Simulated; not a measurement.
# RbHgN3O6, r2SCAN: a self-consistent calculation at fixed positions

Program: an electronic-structure code (development build), plane waves with its own PAW datasets. The cell is a known structure type with other elements put in, then strained and with its atoms displaced. It was generated, and needn't be a real material.

## Input

Lengths are in Å, energies in eV and positions fractional. Keys for the starting density, mixing and convergence are left out.

```yaml
crystal:
  lattice:
    - [5.308101, 0.080567, 0.010245]
    - [0.080567, 5.617364, -0.052095]
    - [0.010245, -0.052095, 5.382767]
  atoms:
    - { symbol: Rb, position: [0.001718, 0.999305, 0.994474] }
    - { symbol: Hg, position: [0.501413, 0.497758, 0.497622] }
    - { symbol: "N", position: [0.002542, 0.509327, 0.503992] }
    - { symbol: "N", position: [0.496529, 0.000652, 0.497552] }
    - { symbol: "N", position: [0.502117, 0.491925, 0.015689] }
    - { symbol: O, position: [0.986789, 0.2533, 0.494227] }
    - { symbol: O, position: [0.013863, 0.773539, 0.530548] }
    - { symbol: O, position: [0.515619, 0.995867, 0.238415] }
    - { symbol: O, position: [0.49723, 0.993467, 0.770302] }
    - { symbol: O, position: [0.235546, 0.51799, 0.012551] }
    - { symbol: O, position: [0.769764, 0.502742, 0.000378] }
kpoints:
  mp_grid: { grid: [4, 3, 4], shift: [0.0, 0.5, 0.0] }
magnetization:
  spin_polarized: false
scf:
  occupations: { method: fermi_dirac }
  lower_state_search: "off"
hamiltonian:
  pseudopotentials: { kind: paw }
  xc: r2scan
basis:
  ecutwfc: 500
```

## Result

- Free energy: -21645.9625 eV per cell, -1967.8148 eV per atom (its zero depends on the PAW datasets)
- Energy extrapolated to zero smearing: -21645.7391 eV per cell
- Valence electrons: 80
- k-points at the start of the run: 26
- Spin: not polarised

Electrons near each atom are the smooth valence density's integral over a sphere (radii in Å: Rb 1.40, Hg 1.40, N 1.02, O 0.95). The spheres may overlap, only waves up to 11 Å⁻¹ are summed, and the values aren't ionic charges.

| Atom | Electrons |
|---|---|
| Rb 1 | 7.48 |
| Hg 2 | 18.45 |
| N 3 | 4.82 |
| N 4 | 4.92 |
| N 5 | 4.98 |
| O 6 | 5.51 |
| O 7 | 5.46 |
| O 8 | 5.56 |
| O 9 | 5.48 |
| O 10 | 5.54 |
| O 11 | 5.53 |

Long-wave Fourier components of the smooth valence density, as its integral over the cell times exp(-iG·r), in electrons:

| h k l | d, Å | Re | Im |
|---|---|---|---|
| 0 1 0 | 5.615 | -13.8 | 0.81 |
| 0 0 1 | 5.382 | -13.3 | -0.02 |
| 1 0 0 | 5.306 | -13.2 | 0.35 |
| 0 1 -1 | 3.923 | 8.54 | -0.59 |
| 1 1 0 | 3.915 | 7.77 | 0.46 |
| 0 1 1 | 3.849 | 6.02 | 1.84 |
| 1 -1 0 | 3.801 | 4.99 | -0.39 |
| 1 0 1 | 3.787 | 7.13 | 1.71 |
| 1 0 -1 | 3.771 | 6.52 | -1.53 |
| 1 1 -1 | 3.181 | -1.67 | 0.31 |
| 1 1 1 | 3.151 | -1.79 | -0.09 |
| 1 -1 1 | 3.128 | 0.64 | -0.11 |
| 1 -1 -1 | 3.082 | -2.88 | 0.42 |
| 0 2 0 | 2.807 | 32.2 | 1.20 |

This state isn't known to be the ground state.
